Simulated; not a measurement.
# RhLiO2, a composed functional: a self-consistent calculation at fixed positions

Program: an electronic-structure code (development build), plane waves with its own PAW datasets. The cell is strained, with displaced atoms. It was generated, and needn't be a real material.

## Input

Lengths are in Å, energies in eV and positions fractional. Keys for the starting density, mixing and convergence are left out.

```yaml
crystal:
  lattice:
    - [3.013075, 0.003539, 0.003044]
    - [-1.503473, 2.613059, 0.002718]
    - [-1.500711, 0.877568, 4.767203]
  atoms:
    - { symbol: Rh, position: [0.986852, 0.940265, 0.987549] }
    - { symbol: Li, position: [0.507301, 0.497448, 0.473794] }
    - { symbol: O, position: [0.261608, 0.748889, 0.776183] }
    - { symbol: O, position: [0.758953, 0.225277, 0.234342] }
kpoints:
  mp_grid: { grid: [7, 7, 4], shift: [0.5, 0.5, 0.0] }
magnetization:
  spin_polarized: false
scf:
  occupations: { method: fermi_dirac }
  lower_state_search: "off"
hamiltonian:
  pseudopotentials: { kind: paw }
  xc: { exchange: { b88: 0.46, pbe: 0.54 }, correlation: pbe }
basis:
  ecutwfc: 420
```

## Result

- Free energy: -7751.0800 eV per cell, -1937.7700 eV per atom (its zero depends on the PAW datasets)
- Energy extrapolated to zero smearing: -7751.0797 eV per cell
- Valence electrons: 32
- k-points at the start of the run: 99
- Spin: not polarised

Electrons near each atom are the smooth valence density's integral over a sphere (radii in Å: Rh 1.40, Li 1.40, O 0.95). The spheres may overlap, only waves up to 11 Å⁻¹ are summed, and the values aren't ionic charges.

| Atom | Electrons |
|---|---|
| Rh 1 | 16.83 |
| Li 2 | 3.18 |
| O 3 | 5.74 |
| O 4 | 5.69 |

Long-wave Fourier components of the smooth valence density, as the integral over the cell of the density times exp(-iG·r), in electrons:

| h k l | d, Å | Re | Im |
|---|---|---|---|
| 0 0 1 | 4.767 | 12.9 | 0.62 |
| 1 0 0 | 2.572 | 7.47 | 0.85 |
| 0 1 0 | 2.571 | 7.49 | 3.37 |
| 1 -1 -1 | 2.566 | 5.42 | -2.78 |
| 0 1 1 | 2.458 | 2.06 | 3.81 |
| 1 0 -1 | 2.452 | 2.88 | -0.08 |
| 1 -1 0 | 2.450 | 2.58 | -1.54 |
| 0 0 2 | 2.384 | 2.81 | 2.35 |
| 1 0 1 | 2.113 | 15.0 | 0.74 |
| 0 1 -1 | 2.107 | 14.8 | 2.62 |
| 1 -1 -2 | 2.107 | 14.0 | -4.22 |
| 0 1 2 | 1.933 | 2.26 | 2.70 |
| 1 -1 1 | 1.927 | 4.47 | -1.45 |
| 1 0 -2 | 1.926 | 3.61 | 0.07 |

This state isn't known to be the ground state.
